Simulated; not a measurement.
# Se8Al4Li4, a composed functional: a self-consistent calculation at fixed positions

Program: an electronic-structure code (development build), plane waves with its own PAW datasets. The cell is strained, with displaced atoms. It was generated, and needn't be a real material.

## Input

Lengths are in Å, energies in eV and positions fractional. Keys for the starting density, mixing and convergence are left out.

```yaml
crystal:
  lattice:
    - [6.673043, 0.015662, -0.022517]
    - [0.018975, 8.065723, -0.070845]
    - [-0.02153, -0.055913, 6.433404]
  atoms:
    - { symbol: Se, position: [0.075879, 0.10627, 0.622145] }
    - { symbol: Se, position: [0.948441, 0.888701, 0.143817] }
    - { symbol: Se, position: [0.432587, 0.606893, 0.115667] }
    - { symbol: Se, position: [0.574076, 0.369911, 0.622243] }
    - { symbol: Se, position: [0.411465, 0.11487, 0.120228] }
    - { symbol: Se, position: [0.598721, 0.849081, 0.621704] }
    - { symbol: Se, position: [0.100532, 0.626886, 0.616843] }
    - { symbol: Se, position: [0.905078, 0.382081, 0.134476] }
    - { symbol: Al, position: [0.063789, 0.131847, 0.013961] }
    - { symbol: Al, position: [0.937783, 0.87687, 0.523046] }
    - { symbol: Al, position: [0.437939, 0.635653, 0.513115] }
    - { symbol: Al, position: [0.554362, 0.366962, 0.998328] }
    - { symbol: Li, position: [0.096689, 0.611578, 0.020773] }
    - { symbol: Li, position: [0.921721, 0.380224, 0.506929] }
    - { symbol: Li, position: [0.403458, 0.119814, 0.468808] }
    - { symbol: Li, position: [0.57774, 0.890907, 0.026994] }
kpoints:
  mp_grid: { grid: [3, 3, 3], shift: [0.5, 0.5, 0.0] }
magnetization:
  spin_polarized: false
scf:
  occupations: { method: fermi_dirac }
  lower_state_search: "off"
hamiltonian:
  pseudopotentials: { kind: paw }
  xc: { exchange: rpbe, correlation: none }
basis:
  ecutwfc: 420
```

## Result

- Free energy: -46373.6989 eV per cell, -2898.3562 eV per atom (its zero depends on the PAW datasets)
- Energy extrapolated to zero smearing: -46373.6989 eV per cell
- Valence electrons: 152
- k-points at the start of the run: 14
- Spin: not polarised

Electrons near each atom are the smooth valence density's integral over a sphere (radii in Å: Se 1.40, Al 1.40, Li 1.40). The spheres may overlap, only waves up to 11 Å⁻¹ are summed, and the values aren't ionic charges.

| Atom | Electrons |
|---|---|
| Se 1 | 15.31 |
| Se 2 | 15.26 |
| Se 3 | 15.28 |
| Se 4 | 15.22 |
| Se 5 | 15.30 |
| Se 6 | 15.36 |
| Se 7 | 15.28 |
| Se 8 | 15.21 |
| Al 9 | 2.28 |
| Al 10 | 2.52 |
| Al 11 | 2.46 |
| Al 12 | 2.36 |
| Li 13 | 3.00 |
| Li 14 | 3.00 |
| Li 15 | 3.04 |
| Li 16 | 3.01 |

Long-wave Fourier components of the smooth valence density, as the integral over the cell of the density times exp(-iG·r), in electrons:

| h k l | d, Å | Re | Im |
|---|---|---|---|
| 0 1 0 | 8.065 | -0.16 | 1.36 |
| 1 0 0 | 6.673 | 0.00 | -1.77 |
| 0 0 1 | 6.433 | -2.10 | -2.79 |
| 1 1 0 | 5.153 | 5.43 | -1.43 |
| 1 -1 0 | 5.130 | 3.31 | -2.81 |
| 0 1 -1 | 5.072 | 1.71 | -0.18 |
| 0 1 1 | 4.987 | -2.62 | -2.22 |
| 1 0 -1 | 4.647 | -2.76 | 0.85 |
| 1 0 1 | 4.616 | -2.54 | -3.66 |
| 1 1 -1 | 4.054 | 1.65 | -1.95 |
| 0 2 0 | 4.032 | 6.41 | -0.18 |
| 1 -1 1 | 4.022 | -5.72 | 1.39 |
| 1 -1 -1 | 3.999 | 1.74 | -2.60 |
| 1 1 1 | 3.990 | -1.77 | -0.43 |

This state isn't known to be the ground state.
